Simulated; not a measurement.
# CoCeSi3, r2SCAN: a self-consistent calculation at fixed positions

Program: an electronic-structure code (development build), plane waves with its own PAW datasets. The cell is a known structure type with other elements put in, at an estimated volume. It was generated, and needn't be a real material.

## Input

Lengths are in Å, energies in eV and positions fractional. Keys for the starting density, mixing and convergence are left out.

```yaml
crystal:
  lattice:
    - [0.0, 4.264886, 0.0]
    - [4.264886, 0.0, 0.0]
    - [2.132443, 2.132443, -4.853095]
  atoms:
    - { symbol: Co, position: [0.0, 0.0, 0.0] }
    - { symbol: Ce, position: [0.3344, 0.3344, 0.3312] }
    - { symbol: Si, position: [0.7707, 0.7707, 0.4586] }
    - { symbol: Si, position: [0.5985, 0.0985, 0.803] }
    - { symbol: Si, position: [0.0985, 0.5985, 0.803] }
kpoints:
  mp_grid: { grid: [5, 5, 4], shift: [0.0, 0.0, 0.5] }
magnetization:
  spin_polarized: false
scf:
  occupations: { method: fermi_dirac }
  lower_state_search: standard
hamiltonian:
  pseudopotentials: { kind: paw }
  xc: r2scan
basis:
  ecutwfc: 500
```

## Result

- Free energy: -13641.3690 eV per cell, -2728.2738 eV per atom (its zero depends on the PAW datasets)
- Energy extrapolated to zero smearing: -13641.2867 eV per cell
- Valence electrons: 41
- k-points at the start of the run: 30
- Spin: not polarised

Electrons near each atom are the smooth valence density's integral over a sphere (radii in Å: Co 1.39, Ce 1.40, Si 1.40). The spheres may overlap, only waves up to 11 Å⁻¹ are summed, and the values aren't ionic charges.

| Atom | Electrons |
|---|---|
| Co 1 | 17.20 |
| Ce 2 | 9.28 |
| Si 3 | 3.47 |
| Si 4 | 3.36 |
| Si 5 | 3.36 |

Long-wave Fourier components of the smooth valence density, as its integral over the cell times exp(-iG·r), in electrons:

| h k l | d, Å | Re | Im |
|---|---|---|---|
| 0 0 1 | 4.853 | 10.4 | -3.00 |
| 0 1 0 | 3.905 | 11.2 | -3.77 |
| 0 1 1 | 3.905 | 11.2 | 3.77 |
| 1 0 0 | 3.905 | 11.2 | -3.77 |
| 1 0 1 | 3.905 | 11.2 | 3.77 |
| 1 1 1 | 3.016 | 16.1 | 0.00 |
| 1 -1 0 | 3.016 | 16.1 | 0.00 |
| 0 1 2 | 2.578 | 14.6 | 0.63 |
| 0 1 -1 | 2.578 | 14.6 | -0.64 |
| 1 0 2 | 2.578 | 14.6 | 0.63 |
| 1 0 -1 | 2.578 | 14.6 | -0.64 |
| 1 1 0 | 2.562 | 8.97 | 4.07 |
| 1 1 2 | 2.562 | 8.97 | -4.07 |
| 1 -1 1 | 2.562 | 8.97 | -4.07 |

This state isn't known to be the ground state.
